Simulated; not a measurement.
# La2Au2Mg3, r2SCAN: a self-consistent calculation at fixed positions

Program: an electronic-structure code (development build), plane waves with its own PAW datasets. The cell is a known structure type with other elements put in, then strained and with its atoms displaced. It was generated, and needn't be a real material.

## Input

Lengths are in Å, energies in eV and positions fractional. Keys for the starting density, mixing and convergence are left out.

```yaml
crystal:
  lattice:
    - [4.191384, -0.002068, -0.091938]
    - [2.101202, -11.12375, -0.080662]
    - [0.084532, -0.011972, -3.944949]
  atoms:
    - { symbol: La, position: [0.187455, 0.669559, 0.019821] }
    - { symbol: La, position: [0.887311, 0.326295, 0.027117] }
    - { symbol: Au, position: [0.351152, 0.418221, 0.4745] }
    - { symbol: Au, position: [0.689134, 0.59904, 0.556186] }
    - { symbol: Mg, position: [0.479936, 0.141537, 0.436829] }
    - { symbol: Mg, position: [0.618022, 0.834738, 0.531665] }
    - { symbol: Mg, position: [0.926203, 0.997653, 0.01743] }
kpoints:
  mp_grid: { grid: [5, 2, 5], shift: [0.0, 0.0, 0.0] }
magnetization:
  spin_polarized: false
scf:
  occupations: { method: fermi_dirac }
  lower_state_search: "off"
hamiltonian:
  pseudopotentials: { kind: paw }
  xc: r2scan
basis:
  ecutwfc: 500
```

## Result

- Free energy: -44637.9667 eV per cell, -6376.8524 eV per atom (its zero depends on the PAW datasets)
- Energy extrapolated to zero smearing: -44637.8869 eV per cell
- Valence electrons: 90
- k-points at the start of the run: 26
- Spin: not polarised

Electrons near each atom are the smooth valence density's integral over a sphere (radii in Å: La 1.40, Au 1.40, Mg 1.40). The spheres may overlap, only waves up to 11 Å⁻¹ are summed, and the values aren't ionic charges.

| Atom | Electrons |
|---|---|
| La 1 | 8.28 |
| La 2 | 8.22 |
| Au 3 | 17.99 |
| Au 4 | 18.07 |
| Mg 5 | 8.84 |
| Mg 6 | 8.93 |
| Mg 7 | 8.79 |

Long-wave Fourier components of the smooth valence density, as its integral over the cell times exp(-iG·r), in electrons:

| h k l | d, Å | Re | Im |
|---|---|---|---|
| 0 1 0 | 11.123 | -19.7 | 2.51 |
| 0 2 0 | 5.561 | 7.72 | -2.37 |
| 1 1 0 | 4.117 | -2.87 | 6.11 |
| 1 0 0 | 4.115 | -13.9 | 8.15 |
| 0 0 1 | 3.942 | -23.1 | -1.45 |
| 0 1 1 | 3.723 | 8.82 | -4.93 |
| 0 1 -1 | 3.708 | 24.3 | 1.40 |
| 0 3 0 | 3.708 | 7.53 | -3.20 |
| 1 2 0 | 3.648 | 10.9 | 2.28 |
| 1 -1 0 | 3.646 | 18.3 | 5.18 |
| 0 2 1 | 3.225 | -0.79 | 1.04 |
| 0 2 -1 | 3.207 | -4.67 | 0.77 |
| 1 3 0 | 3.051 | 0.06 | 7.98 |
| 1 -2 0 | 3.048 | -5.42 | -1.82 |

This state isn't known to be the ground state.
